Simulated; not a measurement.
# Ta2S6Ag2Se, PBE: a self-consistent calculation at fixed positions

Program: an electronic-structure code (development build), plane waves with its own PAW datasets. The cell is a crystal's, with a point defect. It was generated, and needn't be a real material.

## Input

Lengths are in Å, energies in eV and positions fractional. Keys for the starting density, mixing and convergence are left out.

```yaml
crystal:
  lattice:
    - [3.436379, -0.037337, -0.001687]
    - [1.795954, -7.175588, 0.020443]
    - [0.003873, 0.023461, -8.02136]
  atoms:
    - { symbol: Ta, position: [0.287415, 0.457366, 0.740618] }
    - { symbol: Ta, position: [0.728654, 0.512183, 0.267426] }
    - { symbol: S, position: [0.956327, 0.193817, 0.758321] }
    - { symbol: S, position: [0.082859, 0.78113, 0.243108] }
    - { symbol: Ag, position: [0.945421, 0.984297, 0.510049] }
    - { symbol: Ag, position: [0.972933, 0.986539, 0.978525] }
    - { symbol: S, position: [0.673668, 0.665317, 0.5593] }
    - { symbol: S, position: [0.327813, 0.347745, 0.087823] }
    - { symbol: S, position: [0.325525, 0.319909, 0.420642] }
    - { symbol: S, position: [0.722815, 0.645195, 0.926197] }
    - { symbol: Se, position: [0.272349, 0.14166, 0.259502] }
kpoints:
  mp_grid: { grid: [5, 3, 3], shift: [0.0, 0.0, 0.5] }
magnetization:
  spin_polarized: false
scf:
  occupations: { method: fermi_dirac }
hamiltonian:
  pseudopotentials: { kind: paw }
  xc: pbe
total_charge: -2
basis:
  ecutwfc: 420
```

## Result

- Free energy: -45902.2966 eV per cell, -4172.9361 eV per atom (its zero depends on the PAW datasets)
- Energy extrapolated to zero smearing: -45902.2146 eV per cell
- Valence electrons: 118
- k-points at the start of the run: 23
- Spin: not polarised

Electrons near each atom are the smooth valence density's integral over a sphere (radii in Å: Ta 1.40, S 1.32, Ag 1.40, Se 1.40). The spheres may overlap, only waves up to 11 Å⁻¹ are summed, and the values aren't ionic charges.

| Atom | Electrons |
|---|---|
| Ta 1 | 11.17 |
| Ta 2 | 11.38 |
| S 3 | 5.60 |
| S 4 | 5.49 |
| Ag 5 | 18.15 |
| Ag 6 | 18.17 |
| S 7 | 5.44 |
| S 8 | 5.80 |
| S 9 | 6.19 |
| S 10 | 5.39 |
| Se 11 | 16.04 |

Long-wave Fourier components of the smooth valence density, as its integral over the cell times exp(-iG·r), in electrons:

| h k l | d, Å | Re | Im |
|---|---|---|---|
| 0 0 1 | 8.021 | -2.78 | -12.4 |
| 0 1 0 | 7.156 | 13.8 | -10.4 |
| 0 1 -1 | 5.355 | 6.04 | 4.77 |
| 0 1 1 | 5.324 | -5.48 | -3.86 |
| 0 0 2 | 4.011 | 0.98 | 4.83 |
| 0 2 0 | 3.578 | 28.2 | -5.24 |
| 0 1 -2 | 3.507 | 27.6 | 11.6 |
| 0 1 2 | 3.490 | 29.8 | 15.9 |
| 1 1 0 | 3.357 | 12.6 | 3.33 |
| 1 0 0 | 3.325 | 22.7 | -4.74 |
| 0 2 -1 | 3.275 | 8.60 | -4.71 |
| 0 2 1 | 3.260 | -8.20 | 5.41 |
| 1 1 -1 | 3.098 | 13.0 | -12.2 |
| 1 1 1 | 3.097 | -9.96 | 10.0 |

This state isn't known to be the ground state.
